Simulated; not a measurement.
# SnRb2I6, PBE: a self-consistent calculation at fixed positions

Program: an electronic-structure code (development build), plane waves with its own PAW datasets. The cell is strained, with displaced atoms. It was generated, and needn't be a real material.

## Input

Lengths are in Å, energies in eV and positions fractional. Keys for the starting density, mixing and convergence are left out.

```yaml
crystal:
  lattice:
    - [0.060388, 5.869618, 5.840989]
    - [6.163744, -0.019064, 5.920441]
    - [6.01048, 5.795806, 0.134199]
  atoms:
    - { symbol: Sn, position: [0.979419, 0.040639, 0.970804] }
    - { symbol: Rb, position: [0.241867, 0.239049, 0.275002] }
    - { symbol: Rb, position: [0.813102, 0.672539, 0.71262] }
    - { symbol: I, position: [0.766408, 0.261051, 0.238591] }
    - { symbol: I, position: [0.308414, 0.7104, 0.236565] }
    - { symbol: I, position: [0.273513, 0.713346, 0.733148] }
    - { symbol: I, position: [0.750521, 0.224972, 0.777401] }
    - { symbol: I, position: [0.280886, 0.28228, 0.706477] }
    - { symbol: I, position: [0.732829, 0.811061, 0.284689] }
kpoints:
  mp_grid: { grid: [3, 3, 3], shift: [0.0, 0.5, 0.0] }
magnetization:
  spin_polarized: false
scf:
  occupations: { method: gaussian, width: 0.0444 }
  lower_state_search: "off"
hamiltonian:
  pseudopotentials: { kind: paw }
  xc: pbe
basis:
  ecutwfc: 420
```

## Result

- Free energy: -57642.5746 eV per cell, -6404.7305 eV per atom (its zero depends on the PAW datasets)
- Energy extrapolated to zero smearing: -57642.5736 eV per cell
- Valence electrons: 134
- k-points at the start of the run: 14
- Spin: not polarised

Electrons near each atom are the smooth valence density's integral over a sphere (radii in Å: Sn 1.40, Rb 1.40, I 1.40). The spheres may overlap, only waves up to 11 Å⁻¹ are summed, and the values aren't ionic charges.

| Atom | Electrons |
|---|---|
| Sn 1 | 12.15 |
| Rb 2 | 7.42 |
| Rb 3 | 7.44 |
| I 4 | 15.08 |
| I 5 | 15.03 |
| I 6 | 15.04 |
| I 7 | 15.20 |
| I 8 | 15.03 |
| I 9 | 15.10 |

Long-wave Fourier components of the smooth valence density, as the integral over the cell of the density times exp(-iG·r), in electrons:

| h k l | d, Å | Re | Im |
|---|---|---|---|
| 0 1 0 | 6.907 | 5.58 | -5.15 |
| 1 1 1 | 6.881 | 15.6 | -0.96 |
| 1 0 0 | 6.789 | 4.68 | 2.14 |
| 0 0 1 | 6.676 | 5.10 | 1.55 |
| 0 1 1 | 6.053 | 26.2 | -12.5 |
| 1 0 1 | 5.841 | 27.2 | 10.6 |
| 1 1 0 | 5.811 | 28.0 | 5.85 |
| 1 2 1 | 4.270 | 0.12 | 17.9 |
| 1 -1 0 | 4.237 | -5.06 | 20.1 |
| 1 1 2 | 4.170 | -7.77 | -3.59 |
| 2 1 1 | 4.140 | -1.91 | 13.4 |
| 1 0 -1 | 4.118 | -4.20 | 0.88 |
| 0 1 -1 | 4.099 | -3.13 | -0.06 |
| 0 2 1 | 3.675 | 24.4 | -4.81 |

This state isn't known to be the ground state.
